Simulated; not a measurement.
# PtCd2Na3O6, r2SCAN: a self-consistent calculation at fixed positions

Program: an electronic-structure code (development build), plane waves with its own PAW datasets. The cell is a slab in vacuum. It was generated, and needn't be a real material.

## Input

Lengths are in Å, energies in eV and positions fractional. Keys for the starting density, mixing and convergence are left out.

```yaml
crystal:
  lattice:
    - [5.762259, 0.0, 0.0]
    - [1.090981, -5.622289, 0.0]
    - [0.0, 0.0, 20.83010829]
  atoms:
    - { symbol: Pt, position: [0.18794, 0.108566, 0.47748079] }
    - { symbol: Cd, position: [0.65505, 0.18162, 0.56336587] }
    - { symbol: Cd, position: [0.737446, 0.979102, 0.41239741] }
    - { symbol: Na, position: [0.455051, 0.723549, 0.59193683] }
    - { symbol: Na, position: [0.945144, 0.653592, 0.53426314] }
    - { symbol: Na, position: [0.454793, 0.558335, 0.45620492] }
    - { symbol: O, position: [0.8609, 0.279667, 0.47653002] }
    - { symbol: O, position: [0.081835, 0.97661, 0.56462649] }
    - { symbol: O, position: [0.519181, 0.872602, 0.50674664] }
    - { symbol: O, position: [0.287016, 0.248567, 0.40806317] }
    - { symbol: O, position: [0.080355, 0.832033, 0.43644676] }
    - { symbol: O, position: [0.260477, 0.424477, 0.52888293] }
kpoints:
  mp_grid: { grid: [3, 3, 1], shift: [0.5, 0.0, 0.0] }
magnetization:
  spin_polarized: false
scf:
  occupations: { method: fermi_dirac }
  lower_state_search: "off"
hamiltonian:
  pseudopotentials: { kind: paw }
  xc: r2scan
efield:
  axis: 3
  dipole_correction: true
basis:
  ecutwfc: 500
```

## Result

- Free energy: -36942.8190 eV per cell, -3078.5682 eV per atom (its zero depends on the PAW datasets)
- Energy extrapolated to zero smearing: -36942.7258 eV per cell
- Valence electrons: 121
- k-points at the start of the run: 5
- Spin: not polarised

Electrons near each atom are the smooth valence density's integral over a sphere (radii in Å: Pt 1.40, Cd 1.40, Na 1.40, O 0.95). The spheres may overlap, only waves up to 11 Å⁻¹ are summed, and the values aren't ionic charges.

| Atom | Electrons |
|---|---|
| Pt 1 | 17.46 |
| Cd 2 | 18.58 |
| Cd 3 | 18.63 |
| Na 4 | 8.45 |
| Na 5 | 8.57 |
| Na 6 | 8.56 |
| O 7 | 5.63 |
| O 8 | 5.53 |
| O 9 | 5.62 |
| O 10 | 5.63 |
| O 11 | 5.62 |
| O 12 | 5.55 |

Long-wave Fourier components of the smooth valence density, as its integral over the cell times exp(-iG·r), in electrons:

| h k l | d, Å | Re | Im |
|---|---|---|---|
| 0 0 1 | 20.830 | -111 | -3.68 |
| 0 0 2 | 10.415 | 85.1 | 5.63 |
| 0 0 3 | 6.943 | -50.1 | -4.99 |
| 1 0 0 | 5.657 | -6.76 | 4.07 |
| 0 1 0 | 5.622 | 29.3 | -9.98 |
| 1 0 1 | 5.459 | 5.37 | -6.75 |
| 1 0 -1 | 5.459 | 4.99 | 1.99 |
| 0 1 1 | 5.428 | -26.6 | 2.90 |
| 0 1 -1 | 5.428 | -25.0 | 16.5 |
| 0 0 4 | 5.207 | 15.6 | 2.14 |
| 1 0 2 | 4.971 | -0.36 | 5.21 |
| 1 0 -2 | 4.971 | -1.66 | -9.46 |
| 0 1 2 | 4.947 | 17.3 | 2.23 |
| 0 1 -2 | 4.947 | 15.5 | -20.2 |

This state isn't known to be the ground state.
